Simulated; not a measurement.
# Cu2Re2Si2Al2C2Mg, PBEsol: a self-consistent calculation at fixed positions

Program: an electronic-structure code (development build), plane waves with its own PAW datasets. The cell is a stack of two films. It was generated, and needn't be a real material.

## Input

Lengths are in Å, energies in eV and positions fractional. Keys for the starting density, mixing and convergence are left out.

```yaml
crystal:
  lattice:
    - [3.66029, 0.01617, 0.026334]
    - [1.816138, -3.223836, 0.019457]
    - [0.098537, -0.027174, 14.010171]
  atoms:
    - { symbol: Cu, position: [0.298659, 0.101459, 0.060805] }
    - { symbol: Cu, position: [0.735495, 0.369168, 0.32329] }
    - { symbol: Re, position: [0.034017, 0.768221, 0.194307] }
    - { symbol: Re, position: [0.048419, 0.741862, 0.495363] }
    - { symbol: Si, position: [0.348938, 0.042512, 0.370608] }
    - { symbol: Si, position: [0.736, 0.370696, 0.089881] }
    - { symbol: Al, position: [0.578, 0.437819, 0.916577] }
    - { symbol: Al, position: [0.213757, 0.065572, 0.636632] }
    - { symbol: C, position: [0.534664, 0.393392, 0.670578] }
    - { symbol: C, position: [0.239447, 0.065745, 0.867245] }
    - { symbol: Mg, position: [0.866606, 0.728421, 0.773939] }
kpoints:
  mp_grid: { grid: [6, 6, 2], shift: [0.5, 0.5, 0.0] }
magnetization:
  spin_polarized: false
scf:
  occupations: { method: fermi_dirac }
  lower_state_search: "off"
hamiltonian:
  pseudopotentials: { kind: paw }
  xc: pbesol
basis:
  ecutwfc: 420
```

## Result

- Free energy: -39340.1362 eV per cell, -3576.3760 eV per atom (its zero depends on the PAW datasets)
- Energy extrapolated to zero smearing: -39340.0340 eV per cell
- Valence electrons: 100
- k-points at the start of the run: 36
- Spin: not polarised

Electrons near each atom are the smooth valence density's integral over a sphere (radii in Å: Cu 1.40, Re 1.40, Si 1.40, Al 1.40, C 1.06, Mg 1.40). The spheres may overlap, only waves up to 11 Å⁻¹ are summed, and the values aren't ionic charges.

| Atom | Electrons |
|---|---|
| Cu 1 | 19.24 |
| Cu 2 | 19.03 |
| Re 3 | 13.42 |
| Re 4 | 13.26 |
| Si 5 | 3.67 |
| Si 6 | 4.67 |
| Al 7 | 2.21 |
| Al 8 | 2.36 |
| C 9 | 3.51 |
| C 10 | 3.53 |
| Mg 11 | 9.02 |

Long-wave Fourier components of the smooth valence density, as its integral over the cell times exp(-iG·r), in electrons:

| h k l | d, Å | Re | Im |
|---|---|---|---|
| 0 0 1 | 14.009 | 2.91 | -23.1 |
| 0 0 2 | 7.005 | -3.89 | -2.64 |
| 0 0 3 | 4.670 | 1.76 | -14.9 |
| 0 0 4 | 3.502 | 6.09 | -22.7 |
| 0 1 0 | 3.232 | 2.19 | 0.41 |
| 1 0 0 | 3.197 | 12.5 | -0.56 |
| 1 1 0 | 3.173 | 0.80 | -0.76 |
| 0 1 1 | 3.152 | 6.15 | -6.05 |
| 0 1 -1 | 3.146 | 26.5 | -10.9 |
| 1 0 1 | 3.124 | -4.41 | -18.7 |
| 1 0 -1 | 3.110 | -9.36 | -14.4 |
| 1 1 1 | 3.104 | -25.3 | -23.6 |
| 1 1 -1 | 3.085 | -10.8 | 2.22 |
| 0 1 2 | 2.939 | 18.5 | -16.3 |

This state isn't known to be the ground state.
